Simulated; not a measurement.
# O2Pa2Br6, r2SCAN +U: a self-consistent calculation at fixed positions

Program: an electronic-structure code (development build), plane waves with its own PAW datasets. The cell matches entry 2106490 of the Crystallography Open Database, at 0.975 times its volume per atom.

## Input

Lengths are in Å, energies in eV and positions fractional. Keys for the starting density, mixing and convergence are left out.

```yaml
crystal:
  lattice:
    - [0.0, 3.838153, 0.0]
    - [8.383752, -1.919077, 0.0]
    - [3.715503, 0.0, -8.476221]
  atoms:
    - { symbol: O, position: [0.731, 0.462, 0.579] }
    - { symbol: O, position: [0.269, 0.538, 0.421] }
    - { symbol: Pa, position: [0.196, 0.392, 0.6849] }
    - { symbol: Pa, position: [0.804, 0.608, 0.3151] }
    - { symbol: Br, position: [0.33, 0.66, 0.7505] }
    - { symbol: Br, position: [0.67, 0.34, 0.2495] }
    - { symbol: Br, position: [0.6169, 0.2338, 0.9341] }
    - { symbol: Br, position: [0.3831, 0.7662, 0.0659] }
    - { symbol: Br, position: [0.0479, 0.0958, 0.6497] }
    - { symbol: Br, position: [0.9521, 0.9042, 0.3503] }
kpoints:
  mp_grid: { grid: [5, 3, 2], shift: [0.0, 0.0, 0.5] }
magnetization:
  spin_polarized: false
scf:
  occupations: { method: fermi_dirac, width: 0.0809 }
  lower_state_search: "off"
hamiltonian:
  pseudopotentials: { kind: paw }
  xc: r2scan
  hubbard:
    projectors: all-electron-ortho-atomic
    sites: [{ species: Pa, l: f, u_eff: 3.6 }]
basis:
  ecutwfc: 500
```

## Result

- Free energy: -45222.0666 eV per cell, -4522.2067 eV per atom (its zero depends on the PAW datasets)
- Energy extrapolated to zero smearing: -45222.0666 eV per cell
- Valence electrons: 80
- k-points at the start of the run: 15
- Spin: not polarised

Electrons near each atom are the smooth valence density's integral over a sphere (radii in Å: O 0.95, Pa 1.40, Br 1.40). The spheres may overlap, only waves up to 11 Å⁻¹ are summed, and the values aren't ionic charges.

| Atom | Electrons |
|---|---|
| O 1 | 5.92 |
| O 2 | 5.92 |
| Pa 3 | 9.82 |
| Pa 4 | 9.82 |
| Br 5 | 6.20 |
| Br 6 | 6.20 |
| Br 7 | 6.16 |
| Br 8 | 6.16 |
| Br 9 | 6.15 |
| Br 10 | 6.15 |

Eigenvalues of the Hubbard occupation matrices (for one spin):

- Pa 3 5f: 0.03 0.03 0.07 0.09 0.11 0.13 0.18
- Pa 4 5f: 0.03 0.03 0.07 0.09 0.11 0.13 0.18

Long-wave Fourier components of the smooth valence density, as its integral over the cell times exp(-iG·r), in electrons:

| h k l | d, Å | Re | Im |
|---|---|---|---|
| 0 0 1 | 8.476 | -14.9 | 0.00 |
| 0 1 0 | 7.678 | -23.0 | 0.00 |
| 0 1 1 | 7.344 | 25.0 | 0.00 |
| 0 1 -1 | 4.810 | -0.50 | 0.00 |
| 0 1 2 | 4.566 | -1.44 | 0.00 |
| 0 0 2 | 4.238 | -10.0 | 0.00 |
| 0 2 1 | 4.185 | -18.5 | 0.00 |
| 0 2 0 | 3.839 | 3.32 | 0.00 |
| 1 0 0 | 3.724 | 0.87 | 0.00 |
| 1 -1 0 | 3.724 | 0.87 | 0.00 |
| 0 2 2 | 3.672 | 7.14 | 0.00 |
| 1 0 1 | 3.538 | 2.06 | 0.00 |
| 1 -1 -1 | 3.538 | 2.06 | 0.00 |
| 1 0 -1 | 3.293 | -19.1 | 0.00 |

This state isn't known to be the ground state.
